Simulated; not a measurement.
# MoO6CoSr2, PBE: a self-consistent calculation at fixed positions

Program: an electronic-structure code (development build), plane waves with its own PAW datasets. The cell is strained, with displaced atoms. It was generated, and needn't be a real material.

## Input

Lengths are in Å, energies in eV and positions fractional. Keys for the starting density, mixing and convergence are left out.

```yaml
crystal:
  lattice:
    - [0.033167, 4.025712, 3.999425]
    - [4.070226, 0.024474, 4.008118]
    - [3.994108, 3.958287, 0.100592]
  atoms:
    - { symbol: Mo, position: [0.978014, 0.029255, 0.006599] }
    - { symbol: O, position: [0.733974, 0.22515, 0.255595] }
    - { symbol: O, position: [0.259304, 0.660135, 0.30674] }
    - { symbol: O, position: [0.191728, 0.762347, 0.757912] }
    - { symbol: O, position: [0.786284, 0.296898, 0.651252] }
    - { symbol: O, position: [0.238994, 0.274337, 0.743966] }
    - { symbol: O, position: [0.757156, 0.725217, 0.290421] }
    - { symbol: Co, position: [0.431244, 0.481344, 0.508248] }
    - { symbol: Sr, position: [0.267746, 0.258746, 0.234947] }
    - { symbol: Sr, position: [0.742005, 0.801631, 0.71754] }
kpoints:
  mp_grid: { grid: [4, 4, 4], shift: [0.5, 0.5, 0.0] }
magnetization:
  spin_polarized: false
scf:
  occupations: { method: fermi_dirac }
  lower_state_search: "off"
hamiltonian:
  pseudopotentials: { kind: paw }
  xc: pbe
basis:
  ecutwfc: 420
```

## Result

- Free energy: -20576.1799 eV per cell, -2057.6180 eV per atom (its zero depends on the PAW datasets)
- Energy extrapolated to zero smearing: -20576.1069 eV per cell
- Valence electrons: 87
- k-points at the start of the run: 32
- Spin: not polarised

Electrons near each atom are the smooth valence density's integral over a sphere (radii in Å: Mo 1.40, O 0.95, Co 1.39, Sr 1.40). The spheres may overlap, only waves up to 11 Å⁻¹ are summed, and the values aren't ionic charges.

| Atom | Electrons |
|---|---|
| Mo 1 | 13.12 |
| O 2 | 5.79 |
| O 3 | 5.99 |
| O 4 | 5.62 |
| O 5 | 5.57 |
| O 6 | 5.90 |
| O 7 | 5.58 |
| Co 8 | 19.34 |
| Sr 9 | 8.08 |
| Sr 10 | 8.08 |

Long-wave Fourier components of the smooth valence density, as the integral over the cell of the density times exp(-iG·r), in electrons:

| h k l | d, Å | Re | Im |
|---|---|---|---|
| 1 1 1 | 4.660 | -1.72 | -7.66 |
| 0 1 0 | 4.621 | -7.30 | -4.38 |
| 1 0 0 | 4.608 | -1.10 | -4.38 |
| 0 0 1 | 4.505 | -11.4 | -0.22 |
| 0 1 1 | 4.014 | 21.0 | 0.93 |
| 1 0 1 | 3.979 | 20.9 | 5.72 |
| 1 1 0 | 3.952 | 18.1 | 12.1 |
| 1 2 1 | 2.856 | 15.8 | 3.35 |
| 1 -1 0 | 2.842 | 19.0 | 8.16 |
| 2 1 1 | 2.837 | 13.4 | 13.9 |
| 1 1 2 | 2.810 | 18.7 | -0.32 |
| 1 0 -1 | 2.778 | 16.1 | 0.07 |
| 0 1 -1 | 2.772 | 21.6 | -1.97 |
| 0 2 1 | 2.436 | -12.4 | -5.15 |

This state isn't known to be the ground state. Spin polarisation was switched off, and a magnetic state may lie much lower.
